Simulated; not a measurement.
# Li2Ge2O6, r2SCAN: a self-consistent calculation at fixed positions

Program: an electronic-structure code (development build), plane waves with its own PAW datasets. The cell is a known structure type with other elements put in, then strained and with its atoms displaced. It was generated, and needn't be a real material.

## Input

Lengths are in Å, energies in eV and positions fractional. Keys for the starting density, mixing and convergence are left out.

```yaml
crystal:
  lattice:
    - [1.902388, -4.394664, -0.048079]
    - [0.206184, 2.681782, -4.091383]
    - [6.165572, 0.1904, -0.178028]
  atoms:
    - { symbol: Li, position: [0.009643, 0.998846, 0.008346] }
    - { symbol: Li, position: [0.995029, 0.502052, 0.499284] }
    - { symbol: Ge, position: [0.508534, 0.77019, 0.734551] }
    - { symbol: Ge, position: [0.508032, 0.240802, 0.238924] }
    - { symbol: O, position: [0.999217, 0.764864, 0.744859] }
    - { symbol: O, position: [0.533034, 0.250716, 0.761574] }
    - { symbol: O, position: [0.006427, 0.254771, 0.760431] }
    - { symbol: O, position: [0.00737, 0.229525, 0.24792] }
    - { symbol: O, position: [0.51681, 0.78255, 0.239934] }
    - { symbol: O, position: [0.0037, 0.754804, 0.247376] }
kpoints:
  mp_grid: { grid: [5, 5, 4], shift: [0.0, 0.0, 0.5] }
magnetization:
  spin_polarized: false
scf:
  occupations: { method: gaussian, width: 0.1045 }
  lower_state_search: "off"
hamiltonian:
  pseudopotentials: { kind: paw }
  xc: r2scan
basis:
  ecutwfc: 500
```

## Result

- Free energy: -12412.8041 eV per cell, -1241.2804 eV per atom (its zero depends on the PAW datasets)
- Energy extrapolated to zero smearing: -12412.7753 eV per cell
- Valence electrons: 70
- k-points at the start of the run: 50
- Spin: not polarised

Electrons near each atom are the smooth valence density's integral over a sphere (radii in Å: Li 1.40, Ge 1.40, O 0.95). The spheres may overlap, only waves up to 11 Å⁻¹ are summed, and the values aren't ionic charges.

| Atom | Electrons |
|---|---|
| Li 1 | 4.65 |
| Li 2 | 4.24 |
| Ge 3 | 12.19 |
| Ge 4 | 12.21 |
| O 5 | 5.38 |
| O 6 | 5.40 |
| O 7 | 5.38 |
| O 8 | 5.39 |
| O 9 | 5.40 |
| O 10 | 5.41 |

Long-wave Fourier components of the smooth valence density, as its integral over the cell times exp(-iG·r), in electrons:

| h k l | d, Å | Re | Im |
|---|---|---|---|
| 0 0 1 | 5.439 | 0.77 | -0.20 |
| 1 0 1 | 4.086 | -0.79 | -0.15 |
| 1 -1 0 | 4.082 | -2.00 | -0.20 |
| 0 1 0 | 4.080 | 4.15 | -0.09 |
| 0 1 1 | 3.914 | -6.89 | -3.20 |
| 1 0 0 | 3.722 | -6.68 | 2.05 |
| 1 -1 1 | 3.620 | -6.95 | -1.94 |
| 1 -1 -1 | 2.997 | 14.0 | -0.71 |
| 1 0 2 | 2.946 | 13.7 | 0.98 |
| 0 1 -1 | 2.857 | 13.7 | -1.26 |
| 0 0 2 | 2.720 | -38.3 | -3.08 |
| 0 1 2 | 2.691 | -0.92 | -0.47 |
| 1 0 -1 | 2.564 | 0.51 | -0.06 |
| 1 -1 2 | 2.498 | 2.28 | -0.18 |

This state isn't known to be the ground state.
